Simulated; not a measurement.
# OF2, PBE: a self-consistent calculation at fixed positions

Program: an electronic-structure code (development build), plane waves with its own PAW datasets. The system is an isolated atom, molecule or cluster in a periodic box.

## Input

Lengths are in Å, energies in eV and positions fractional. Keys for the starting density, mixing and convergence are left out.

```yaml
crystal:
  lattice:
    - [12.009652, 0.0, 0.0]
    - [0.0, 12.009652, 0.0]
    - [0.0, 0.0, 12.009652]
  atoms:
    - { symbol: O, position: [0.5, 0.5, 0.5] }
    - { symbol: F, position: [0.582163535, 0.5, 0.556999352] }
    - { symbol: F, position: [0.417836465, 0.5, 0.556999352] }
kpoints:
  mp_grid: { grid: [1, 1, 1], shift: [0.0, 0.0, 0.0] }
magnetization:
  spin_polarized: false
scf:
  occupations: { method: fermi_dirac }
  lower_state_search: "off"
hamiltonian:
  pseudopotentials: { kind: paw }
  xc: pbe
basis:
  ecutwfc: 420
```

## Result

- Free energy: -2173.7019 eV per cell, -724.5673 eV per atom (its zero depends on the PAW datasets)
- Energy extrapolated to zero smearing: -2173.7019 eV per cell
- Valence electrons: 20
- k-points at the start of the run: 1
- Spin: not polarised

Electrons near each atom are the smooth valence density's integral over a sphere (radii in Å: O 0.95, F 0.96). The spheres may overlap, only waves up to 11 Å⁻¹ are summed, and the values aren't ionic charges.

| Atom | Electrons |
|---|---|
| O 1 | 6.79 |
| F 2 | 7.16 |
| F 3 | 7.16 |

Long-wave Fourier components of the smooth valence density, as its integral over the cell times exp(-iG·r), in electrons:

| h k l | d, Å | Re | Im |
|---|---|---|---|
| 0 0 1 | 12.010 | -18.7 | 4.80 |
| 0 1 0 | 12.010 | -19.6 | 0.00 |
| 1 0 0 | 12.010 | -17.8 | 0.00 |
| 0 1 1 | 8.492 | 18.3 | -4.71 |
| 0 1 -1 | 8.492 | 18.3 | 4.71 |
| 1 0 1 | 8.492 | 16.7 | -4.09 |
| 1 0 -1 | 8.492 | 16.7 | 4.09 |
| 1 1 0 | 8.492 | 17.4 | 0.00 |
| 1 -1 0 | 8.492 | 17.4 | 0.00 |
| 1 1 1 | 6.934 | -16.3 | 4.02 |
| 1 1 -1 | 6.934 | -16.3 | -4.02 |
| 1 -1 1 | 6.934 | -16.3 | 4.02 |
| 1 -1 -1 | 6.934 | -16.3 | -4.02 |
| 0 0 2 | 6.005 | 15.2 | -8.49 |

This state isn't known to be the ground state.
